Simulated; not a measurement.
# Mo6Si2, r2SCAN: a self-consistent calculation at fixed positions

Program: an electronic-structure code (development build), plane waves with its own PAW datasets. The cell matches entry 4031680 of the Crystallography Open Database, at 1.039 times its volume per atom.

## Input

Lengths are in Å, energies in eV and positions fractional. Keys for the starting density, mixing and convergence are left out.

```yaml
crystal:
  lattice:
    - [4.97588462, 0.0, 0.0]
    - [0.0, 4.97588462, 0.0]
    - [0.0, 0.0, 4.97588462]
  atoms:
    - { symbol: Mo, position: [0.25, 0.0, 0.5] }
    - { symbol: Mo, position: [0.5, 0.75, 0.0] }
    - { symbol: Mo, position: [0.75, 0.0, 0.5] }
    - { symbol: Mo, position: [0.5, 0.25, 0.0] }
    - { symbol: Mo, position: [0.0, 0.5, 0.75] }
    - { symbol: Mo, position: [0.0, 0.5, 0.25] }
    - { symbol: Si, position: [0.0, 0.0, 0.0] }
    - { symbol: Si, position: [0.5, 0.5, 0.5] }
kpoints:
  mp_grid: { grid: [4, 4, 4], shift: [0.0, 0.0, 0.0] }
magnetization:
  spin_polarized: false
scf:
  occupations: { method: fermi_dirac }
  lower_state_search: "off"
hamiltonian:
  pseudopotentials: { kind: paw }
  xc: r2scan
basis:
  ecutwfc: 500
```

## Result

- Free energy: -31086.0663 eV per cell, -3885.7583 eV per atom (its zero depends on the PAW datasets)
- Energy extrapolated to zero smearing: -31085.9947 eV per cell
- Valence electrons: 92
- k-points at the start of the run: 10
- Spin: not polarised

Electrons near each atom are the smooth valence density's integral over a sphere (radii in Å: Mo 1.40, Si 1.40). The spheres may overlap, only waves up to 11 Å⁻¹ are summed, and the values aren't ionic charges.

| Atom | Electrons |
|---|---|
| Mo 1 | 12.85 |
| Mo 2 | 12.85 |
| Mo 3 | 12.85 |
| Mo 4 | 12.85 |
| Mo 5 | 12.85 |
| Mo 6 | 12.85 |
| Si 7 | 3.61 |
| Si 8 | 3.61 |

Long-wave Fourier components of the smooth valence density, as its integral over the cell times exp(-iG·r), in electrons:

| h k l | d, Å | Re | Im |
|---|---|---|---|
| 0 1 1 | 3.518 | -14.8 | 0.00 |
| 0 1 -1 | 3.518 | -14.8 | 0.00 |
| 1 0 1 | 3.518 | -14.8 | 0.00 |
| 1 0 -1 | 3.518 | -14.8 | 0.00 |
| 1 1 0 | 3.518 | -14.8 | 0.00 |
| 1 -1 0 | 3.518 | -14.8 | 0.00 |
| 0 0 2 | 2.488 | 13.4 | 0.00 |
| 0 2 0 | 2.488 | 13.4 | 0.00 |
| 2 0 0 | 2.488 | 13.4 | 0.00 |
| 0 1 2 | 2.225 | 20.7 | 0.00 |
| 0 1 -2 | 2.225 | 20.7 | 0.00 |
| 0 2 1 | 2.225 | -20.7 | 0.00 |
| 0 2 -1 | 2.225 | -20.7 | 0.00 |
| 1 0 2 | 2.225 | -20.7 | 0.00 |

This state isn't known to be the ground state.
